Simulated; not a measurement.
# As2P2Se2, a composed functional: a self-consistent calculation at fixed positions

Program: an electronic-structure code (development build), plane waves with its own PAW datasets. The cell is a known structure type with other elements put in, at an estimated volume. It was generated, and needn't be a real material.

## Input

Lengths are in Å, energies in eV and positions fractional. Keys for the starting density, mixing and convergence are left out.

```yaml
crystal:
  lattice:
    - [0.0, 0.0, 4.897064]
    - [3.516622, 0.0, 0.0]
    - [1.758311, 6.262269, -2.448532]
  atoms:
    - { symbol: As, position: [0.6188, 0.8812, 0.2376] }
    - { symbol: As, position: [0.3812, 0.1188, 0.7624] }
    - { symbol: P, position: [0.221, 0.5, 0.0] }
    - { symbol: P, position: [0.779, 0.5, 0.0] }
    - { symbol: Se, position: [0.211, 0.789, 0.422] }
    - { symbol: Se, position: [0.789, 0.211, 0.578] }
kpoints:
  mp_grid: { grid: [4, 5, 3], shift: [0.5, 0.0, 0.5] }
magnetization:
  spin_polarized: false
scf:
  occupations: { method: gaussian, width: 0.0203 }
  lower_state_search: "off"
hamiltonian:
  pseudopotentials: { kind: paw }
  xc: { exchange: r2scan, correlation: pbe }
basis:
  ecutwfc: 500
```

## Result

- Free energy: -22197.8114 eV per cell, -3699.6352 eV per atom (its zero depends on the PAW datasets)
- Energy extrapolated to zero smearing: -22197.8111 eV per cell
- Valence electrons: 72
- k-points at the start of the run: 30
- Spin: not polarised

Electrons near each atom are the smooth valence density's integral over a sphere (radii in Å: As 1.40, P 1.39, Se 1.40). The spheres may overlap, only waves up to 11 Å⁻¹ are summed, and the values aren't ionic charges.

| Atom | Electrons |
|---|---|
| As 1 | 13.89 |
| As 2 | 13.89 |
| P 3 | 4.60 |
| P 4 | 4.60 |
| Se 5 | 14.98 |
| Se 6 | 14.98 |

Long-wave Fourier components of the smooth valence density, as its integral over the cell times exp(-iG·r), in electrons:

| h k l | d, Å | Re | Im |
|---|---|---|---|
| 0 0 1 | 6.262 | -15.6 | 0.00 |
| 1 0 0 | 4.561 | -10.4 | 0.00 |
| 1 0 -1 | 4.561 | -10.4 | 0.00 |
| 0 1 0 | 3.386 | 17.0 | 0.00 |
| 0 1 1 | 3.386 | 17.0 | 0.00 |
| 1 0 1 | 3.177 | -1.64 | 0.00 |
| 1 0 -2 | 3.177 | -1.64 | 0.00 |
| 0 0 2 | 3.131 | -4.03 | 0.00 |
| 1 1 0 | 2.856 | 1.21 | 0.00 |
| 1 -1 -1 | 2.856 | 1.20 | 0.00 |
| 0 1 2 | 2.690 | -27.5 | 0.00 |
| 0 1 -1 | 2.690 | -27.5 | 0.00 |
| 1 -1 0 | 2.599 | -19.1 | 0.00 |
| 1 1 1 | 2.599 | -19.1 | 0.00 |

This state isn't known to be the ground state.
